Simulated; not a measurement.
# MnCo, LDA: a self-consistent calculation at fixed positions

Program: an electronic-structure code (development build), plane waves with its own PAW datasets. The cell is a known structure type with other elements put in, at an estimated volume. It was generated, and needn't be a real material.

## Input

Lengths are in Å, energies in eV and positions fractional. Keys for the starting density, mixing and convergence are left out.

```yaml
crystal:
  lattice:
    - [2.6675384, 0.0, 0.0]
    - [-1.3337692, 2.31015602, 0.0]
    - [0.0, 0.0, 4.32141221]
  atoms:
    - { symbol: Mn, position: [0.333333333, 0.666666667, 0.25], spin: 3.36, spin_axis: [-0.71748, -0.4353, 0.54382] }
    - { symbol: Co, position: [0.666666667, 0.333333333, 0.75], spin: 2.24, spin_axis: [0.37712, 0.88161, 0.28381] }
kpoints:
  mp_grid: { grid: [8, 8, 4], shift: [0.0, 0.0, 0.0] }
magnetization:
  noncollinear: true
  spin_orbit: false
scf:
  occupations: { method: fermi_dirac, width: 0.0295 }
hamiltonian:
  pseudopotentials: { kind: paw }
  xc: lda
basis:
  ecutwfc: 420
```

## Result

The moments were held by a constraint that the input above leaves out: spin_locking {"lock_directions": true}.

- Free energy: -8902.7639 eV per cell, -4451.3819 eV per atom (its zero depends on the PAW datasets)
- Energy extrapolated to zero smearing: -8902.7592 eV per cell
- Valence electrons: 32
- k-points at the start of the run: 30
- Spin: spinor wavefunctions
- Total spin moment of the cell: about (-0.5, 0.5, 1.1) μB

Electrons near each atom are the smooth valence density's integral over a sphere (radii in Å: Mn 1.40, Co 1.39). The spheres may overlap, only waves up to 11 Å⁻¹ are summed, and the values aren't ionic charges. The spin moments are the program's own, under a smooth weight round each atom that overlaps its neighbours', so an atom can show some of a neighbour's spin and they needn't add up to the total.

| Atom | Electrons | Spin moment (x, y, z), μB |
|---|---|---|
| Mn 1 | 14.53 | -0.90, -0.55, 0.68 |
| Co 2 | 16.58 | 0.46, 1.08, 0.35 |

Long-wave Fourier components of the smooth valence density, as its integral over the cell times exp(-iG·r), in electrons:

| h k l | d, Å | Re | Im |
|---|---|---|---|
| 0 0 1 | 4.321 | 0.00 | 2.15 |
| 0 1 0 | 2.310 | -9.58 | -1.87 |
| 1 0 0 | 2.310 | -9.58 | 1.87 |
| 1 -1 0 | 2.310 | -9.58 | -1.87 |
| 0 0 2 | 2.161 | -18.2 | 0.00 |
| 0 1 1 | 2.037 | 14.9 | -1.05 |
| 0 1 -1 | 2.037 | -14.9 | 1.05 |
| 1 0 1 | 2.037 | -14.9 | -1.05 |
| 1 0 -1 | 2.037 | 14.9 | 1.05 |
| 1 -1 1 | 2.037 | 14.9 | -1.05 |
| 1 -1 -1 | 2.037 | -14.9 | 1.05 |
| 0 1 2 | 1.578 | 6.56 | 1.66 |
| 0 1 -2 | 1.578 | 6.56 | 1.66 |
| 1 0 2 | 1.578 | 6.56 | -1.66 |
